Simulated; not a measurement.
# SrVC2O6, r2SCAN +U: a self-consistent calculation at fixed positions

Program: an electronic-structure code (development build), plane waves with its own PAW datasets. The cell is a known structure type with other elements put in, at an estimated volume. It was generated, and needn't be a real material.

## Input

Lengths are in Å, energies in eV and positions fractional. Keys for the starting density, mixing and convergence are left out.

```yaml
crystal:
  lattice:
    - [4.88072718, 0.0, 0.0]
    - [-2.44036359, 4.22683441, 0.0]
    - [0.0, -2.81788662, 5.43274891]
  atoms:
    - { symbol: Sr, position: [0.0, 0.0, 0.0] }
    - { symbol: V, position: [0.5, 0.0, 0.5] }
    - { symbol: C, position: [0.2391, 0.4782, 0.7173] }
    - { symbol: C, position: [0.7609, 0.5218, 0.2827] }
    - { symbol: O, position: [0.3883, 0.3377, 0.726] }
    - { symbol: O, position: [0.3883, 0.7766, 0.726] }
    - { symbol: O, position: [0.9494, 0.3377, 0.726] }
    - { symbol: O, position: [0.6117, 0.6623, 0.274] }
    - { symbol: O, position: [0.0506, 0.6623, 0.274] }
    - { symbol: O, position: [0.6117, 0.2234, 0.274] }
kpoints:
  mp_grid: { grid: [5, 5, 4], shift: [0.0, 0.0, 0.0] }
magnetization:
  spin_polarized: false
scf:
  occupations: { method: fermi_dirac }
  lower_state_search: "off"
hamiltonian:
  pseudopotentials: { kind: paw }
  xc: r2scan
  hubbard:
    projectors: all-electron-ortho-atomic
    sites: [{ species: V, l: d, u_eff: 5.83 }]
basis:
  ecutwfc: 500
```

## Result

- Free energy: -10385.7144 eV per cell, -1038.5714 eV per atom (its zero depends on the PAW datasets)
- Energy extrapolated to zero smearing: -10385.6671 eV per cell
- Valence electrons: 67
- k-points at the start of the run: 33
- Spin: not polarised

Electrons near each atom are the smooth valence density's integral over a sphere (radii in Å: Sr 1.40, V 1.40, C 1.06, O 0.95). The spheres may overlap, only waves up to 11 Å⁻¹ are summed, and the values aren't ionic charges.

| Atom | Electrons |
|---|---|
| Sr 1 | 7.92 |
| V 2 | 12.82 |
| C 3 | 6.61 |
| C 4 | 6.61 |
| O 5 | 6.13 |
| O 6 | 6.13 |
| O 7 | 6.13 |
| O 8 | 6.13 |
| O 9 | 6.13 |
| O 10 | 6.13 |

Eigenvalues of the Hubbard occupation matrices (for one spin):

- V 2 3d: 0.05 0.11 0.12 0.54 0.97

Long-wave Fourier components of the smooth valence density, as its integral over the cell times exp(-iG·r), in electrons:

| h k l | d, Å | Re | Im |
|---|---|---|---|
| 0 0 1 | 5.433 | -9.87 | 0.00 |
| 0 1 -1 | 4.091 | -9.48 | 0.00 |
| 1 0 0 | 4.091 | -9.49 | 0.00 |
| 1 -1 0 | 4.091 | -9.49 | 0.00 |
| 0 1 0 | 3.752 | 1.59 | 0.00 |
| 1 0 -1 | 3.752 | 1.55 | 0.00 |
| 1 -1 1 | 3.752 | 1.55 | 0.00 |
| 0 1 -2 | 2.933 | 25.8 | 0.00 |
| 1 0 1 | 2.933 | 25.9 | 0.00 |
| 1 -1 -1 | 2.933 | 25.9 | 0.00 |
| 0 0 2 | 2.716 | -15.8 | 0.00 |
| 0 1 1 | 2.581 | 4.31 | 0.00 |
| 1 0 -2 | 2.581 | 4.40 | 0.00 |
| 1 -1 2 | 2.581 | 4.40 | 0.00 |

This state isn't known to be the ground state.
